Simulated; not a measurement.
# ZrP5, PBE: a self-consistent calculation at fixed positions

Program: an electronic-structure code (development build), plane waves with its own PAW datasets. The system is an isolated atom, molecule or cluster in a periodic box.

## Input

Lengths are in Å, energies in eV and positions fractional. Keys for the starting density, mixing and convergence are left out.

```yaml
crystal:
  lattice:
    - [14.086983, 0.0, 0.0]
    - [0.0, 14.086983, 0.0]
    - [0.0, 0.0, 14.086983]
  atoms:
    - { symbol: Zr, position: [0.5, 0.5, 0.5] }
    - { symbol: P, position: [0.646083335, 0.625475535, 0.48864625] }
    - { symbol: P, position: [0.420543514, 0.625475535, 0.373546599] }
    - { symbol: P, position: [0.413998728, 0.374524465, 0.620367241] }
    - { symbol: P, position: [0.413998728, 0.625475535, 0.620367241] }
    - { symbol: P, position: [0.420543514, 0.374524465, 0.373546599] }
kpoints:
  mp_grid: { grid: [1, 1, 1], shift: [0.0, 0.0, 0.0] }
magnetization:
  spin_polarized: false
scf:
  occupations: { method: fermi_dirac, width: 0.046 }
  lower_state_search: "off"
hamiltonian:
  pseudopotentials: { kind: paw }
  xc: pbe
basis:
  ecutwfc: 420
```

## Result

- Free energy: -7950.4710 eV per cell, -1325.0785 eV per atom (its zero depends on the PAW datasets)
- Energy extrapolated to zero smearing: -7950.4249 eV per cell
- Valence electrons: 37
- k-points at the start of the run: 1
- Spin: not polarised

Electrons near each atom are the smooth valence density's integral over a sphere (radii in Å: Zr 1.40, P 1.39). The spheres may overlap, only waves up to 11 Å⁻¹ are summed, and the values aren't ionic charges.

| Atom | Electrons |
|---|---|
| Zr 1 | 9.85 |
| P 2 | 3.88 |
| P 3 | 3.81 |
| P 4 | 3.86 |
| P 5 | 3.82 |
| P 6 | 3.85 |

Long-wave Fourier components of the smooth valence density, as its integral over the cell times exp(-iG·r), in electrons:

| h k l | d, Å | Re | Im |
|---|---|---|---|
| 0 0 1 | 14.087 | -29.9 | -0.61 |
| 0 1 0 | 14.087 | -28.2 | 3.40 |
| 1 0 0 | 14.087 | -30.8 | -5.70 |
| 0 1 1 | 9.961 | 23.6 | -2.83 |
| 0 1 -1 | 9.961 | 23.1 | -3.65 |
| 1 0 1 | 9.961 | 25.4 | 3.42 |
| 1 0 -1 | 9.961 | 24.6 | 2.33 |
| 1 1 0 | 9.961 | 21.3 | 1.87 |
| 1 -1 0 | 9.961 | 26.7 | 5.83 |
| 1 1 1 | 8.133 | -17.9 | -0.28 |
| 1 1 -1 | 8.133 | -17.1 | 0.09 |
| 1 -1 1 | 8.133 | -22.6 | -4.41 |
| 1 -1 -1 | 8.133 | -22.4 | -3.30 |
| 0 0 2 | 7.043 | 14.7 | 0.61 |

This state isn't known to be the ground state.
